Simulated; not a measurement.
# Nb2C2, PBE with spin-orbit coupling: a self-consistent calculation at fixed positions

Program: an electronic-structure code (development build), plane waves with its own PAW datasets. The cell is strained, with displaced atoms. It was generated, and needn't be a real material.

## Input

Lengths are in Å, energies in eV and positions fractional. Keys for the starting density, mixing and convergence are left out.

```yaml
crystal:
  lattice:
    - [-2.301623, 4.416337, 2.299718]
    - [2.205638, -0.001773, 2.207279]
    - [2.240287, 2.195711, -0.036421]
  atoms:
    - { symbol: Nb, position: [0.994324, 0.922616, 0.013043], spin: 1, spin_axis: [0.71413, 0.69992, -0.01161] }
    - { symbol: Nb, position: [0.464895, 0.46685, 0.032891], spin: 1, spin_axis: [0.71413, 0.69992, -0.01161] }
    - { symbol: C, position: [0.245666, 0.745776, 0.534451] }
    - { symbol: C, position: [0.722764, 0.118134, 0.599079] }
kpoints:
  mp_grid: { grid: [4, 7, 7], shift: [0.5, 0.5, 0.5] }
magnetization:
  noncollinear: true
  spin_orbit: true
scf:
  occupations: { method: fermi_dirac }
hamiltonian:
  pseudopotentials: { kind: paw_fr }
  xc: pbe
basis:
  ecutwfc: 420
```

## Result

- Free energy: -9609.7961 eV per cell, -2402.4490 eV per atom (its zero depends on the PAW datasets)
- Energy extrapolated to zero smearing: -9609.7743 eV per cell
- Valence electrons: 34
- k-points at the start of the run: 196
- Spin: spinor wavefunctions, with every site's spin moment under 0.01 μB

Electrons near each atom are the smooth valence density's integral over a sphere (radii in Å: Nb 1.40, C 1.06). The spheres may overlap, only waves up to 11 Å⁻¹ are summed, and the values aren't ionic charges.

| Atom | Electrons |
|---|---|
| Nb 1 | 11.74 |
| Nb 2 | 11.92 |
| C 3 | 4.16 |
| C 4 | 3.96 |

Long-wave Fourier components of the smooth valence density, as its integral over the cell times exp(-iG·r), in electrons:

| h k l | d, Å | Re | Im |
|---|---|---|---|
| 1 0 0 | 5.235 | -0.25 | -1.93 |
| 0 1 0 | 2.677 | 0.97 | 2.29 |
| 0 1 1 | 2.674 | -1.34 | 2.34 |
| 1 0 1 | 2.667 | -0.56 | -0.17 |
| 2 0 0 | 2.618 | 6.91 | 2.05 |
| 0 0 1 | 2.599 | 7.61 | 0.03 |
| 1 -1 0 | 2.548 | 6.97 | -1.11 |
| 1 1 1 | 2.545 | 6.61 | 3.20 |
| 1 1 0 | 2.247 | 10.6 | 5.60 |
| 1 -1 -1 | 2.246 | 11.8 | -0.35 |
| 2 0 1 | 2.202 | 11.6 | 0.29 |
| 1 0 -1 | 2.093 | 1.00 | -0.81 |
| 2 -1 0 | 2.034 | -0.91 | -2.26 |
| 2 1 1 | 2.033 | 0.83 | 0.33 |

This state isn't known to be the ground state.
